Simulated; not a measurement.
# C3W2Ho2, PBE: a self-consistent calculation at fixed positions

Program: an electronic-structure code (development build), plane waves with its own PAW datasets. The cell is a known structure type with other elements put in, then strained and with its atoms displaced. It was generated, and needn't be a real material.

## Input

Lengths are in Å, energies in eV and positions fractional. Keys for the starting density, mixing and convergence are left out.

```yaml
crystal:
  lattice:
    - [0.058387, 3.391984, -0.079635]
    - [5.76639, -1.593859, -0.090955]
    - [2.1984, 0.162897, -5.493936]
  atoms:
    - { symbol: C, position: [0.700442, 0.479898, 0.7242] }
    - { symbol: C, position: [0.267008, 0.491386, 0.314152] }
    - { symbol: C, position: [0.950169, 0.98377, 0.977611] }
    - { symbol: W, position: [0.055956, 0.290548, 0.669255] }
    - { symbol: W, position: [0.799734, 0.71379, 0.374092] }
    - { symbol: Ho, position: [0.40945, 0.82132, 0.811115] }
    - { symbol: Ho, position: [0.703589, 0.246793, 0.171191] }
kpoints:
  mp_grid: { grid: [6, 4, 4], shift: [0.5, 0.5, 0.5] }
magnetization:
  spin_polarized: false
scf:
  occupations: { method: fermi_dirac }
  lower_state_search: "off"
hamiltonian:
  pseudopotentials: { kind: paw }
  xc: pbe
basis:
  ecutwfc: 420
```

## Result

- Free energy: -44155.3687 eV per cell, -6307.9098 eV per atom (its zero depends on the PAW datasets)
- Energy extrapolated to zero smearing: -44154.7477 eV per cell
- Valence electrons: 82
- k-points at the start of the run: 48
- Spin: not polarised

Electrons near each atom are the smooth valence density's integral over a sphere (radii in Å: C 1.06, W 1.40, Ho 1.40). The spheres may overlap, only waves up to 11 Å⁻¹ are summed, and the values aren't ionic charges.

| Atom | Electrons |
|---|---|
| C 1 | 4.07 |
| C 2 | 3.91 |
| C 3 | 3.89 |
| W 4 | 13.07 |
| W 5 | 12.61 |
| Ho 6 | 19.15 |
| Ho 7 | 19.07 |

Long-wave Fourier components of the smooth valence density, as its integral over the cell times exp(-iG·r), in electrons:

| h k l | d, Å | Re | Im |
|---|---|---|---|
| 0 0 1 | 5.439 | 3.38 | 3.40 |
| 0 1 0 | 5.332 | -0.56 | -1.95 |
| 0 1 1 | 4.881 | -1.97 | 2.10 |
| 1 0 0 | 3.243 | -4.81 | 11.6 |
| 0 1 -1 | 3.228 | 20.8 | -8.53 |
| 1 -1 0 | 3.215 | -14.9 | 8.15 |
| 1 0 1 | 3.009 | 12.2 | -1.83 |
| 0 1 2 | 2.931 | -29.5 | 6.30 |
| 0 2 1 | 2.881 | -16.7 | 7.89 |
| 1 -1 -1 | 2.863 | 1.13 | 2.41 |
| 0 0 2 | 2.719 | -20.9 | 0.68 |
| 1 -1 1 | 2.681 | -25.0 | -2.23 |
| 0 2 0 | 2.666 | -25.1 | 10.7 |
| 1 0 -1 | 2.605 | -26.1 | 3.95 |

This state isn't known to be the ground state.
